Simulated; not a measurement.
# Y3F9, PBE: a self-consistent calculation at fixed positions

Program: an electronic-structure code (development build), plane waves with its own PAW datasets. The cell is a slab in vacuum. It was generated, and needn't be a real material.

## Input

Lengths are in Å, energies in eV and positions fractional. Keys for the starting density, mixing and convergence are left out.

```yaml
crystal:
  lattice:
    - [5.65647, 0.0, 0.0]
    - [-0.007981, 5.665246, 0.0]
    - [0.0, 0.0, 20.58041098]
  atoms:
    - { symbol: "Y", position: [0.01869, 0.519778, 0.46651696] }
    - { symbol: "Y", position: [0.454783, 0.998638, 0.46328504] }
    - { symbol: "Y", position: [0.554863, 0.500983, 0.61847688] }
    - { symbol: F, position: [0.51089, 0.581937, 0.46148641] }
    - { symbol: F, position: [0.227594, 0.257468, 0.38584762] }
    - { symbol: F, position: [0.281277, 0.706822, 0.38152312] }
    - { symbol: F, position: [0.269595, 0.7157, 0.53131994] }
    - { symbol: F, position: [0.236438, 0.266606, 0.53490448] }
    - { symbol: F, position: [0.724176, 0.238378, 0.51957041] }
    - { symbol: F, position: [0.752039, 0.730254, 0.52055618] }
    - { symbol: F, position: [0.705137, 0.733579, 0.38807513] }
    - { symbol: F, position: [0.697889, 0.236641, 0.39441947] }
kpoints:
  mp_grid: { grid: [3, 3, 1], shift: [0.0, 0.0, 0.0] }
magnetization:
  spin_polarized: false
scf:
  occupations: { method: fermi_dirac }
hamiltonian:
  pseudopotentials: { kind: paw }
  xc: pbe
basis:
  ecutwfc: 420
```

## Result

- Free energy: -18826.7213 eV per cell, -1568.8934 eV per atom (its zero depends on the PAW datasets)
- Energy extrapolated to zero smearing: -18826.5239 eV per cell
- Valence electrons: 96
- k-points at the start of the run: 5
- Spin: not polarised

Electrons near each atom are the smooth valence density's integral over a sphere (radii in Å: Y 1.40, F 0.96). The spheres may overlap, only waves up to 11 Å⁻¹ are summed, and the values aren't ionic charges.

| Atom | Electrons |
|---|---|
| Y 1 | 8.61 |
| Y 2 | 8.61 |
| Y 3 | 8.42 |
| F 4 | 6.62 |
| F 5 | 6.57 |
| F 6 | 6.55 |
| F 7 | 6.72 |
| F 8 | 6.68 |
| F 9 | 6.67 |
| F 10 | 6.70 |
| F 11 | 6.51 |
| F 12 | 6.56 |

Long-wave Fourier components of the smooth valence density, as its integral over the cell times exp(-iG·r), in electrons:

| h k l | d, Å | Re | Im |
|---|---|---|---|
| 0 0 1 | 20.580 | -84.2 | -13.0 |
| 0 0 2 | 10.290 | 55.1 | 20.3 |
| 0 0 3 | 6.860 | -23.0 | -18.3 |
| 0 1 0 | 5.665 | -18.4 | 3.84 |
| 1 0 0 | 5.657 | -19.5 | -0.53 |
| 0 1 1 | 5.462 | 16.6 | -6.61 |
| 0 1 -1 | 5.462 | 14.2 | -0.41 |
| 1 0 1 | 5.454 | 14.0 | -0.23 |
| 1 0 -1 | 5.454 | 18.2 | 1.20 |
| 0 0 4 | 5.145 | 1.61 | 7.84 |
| 0 1 2 | 4.963 | -10.0 | 6.69 |
| 0 1 -2 | 4.963 | -6.25 | -1.16 |
| 1 0 2 | 4.957 | -5.71 | -0.38 |
| 1 0 -2 | 4.957 | -10.3 | -0.32 |

This state isn't known to be the ground state.
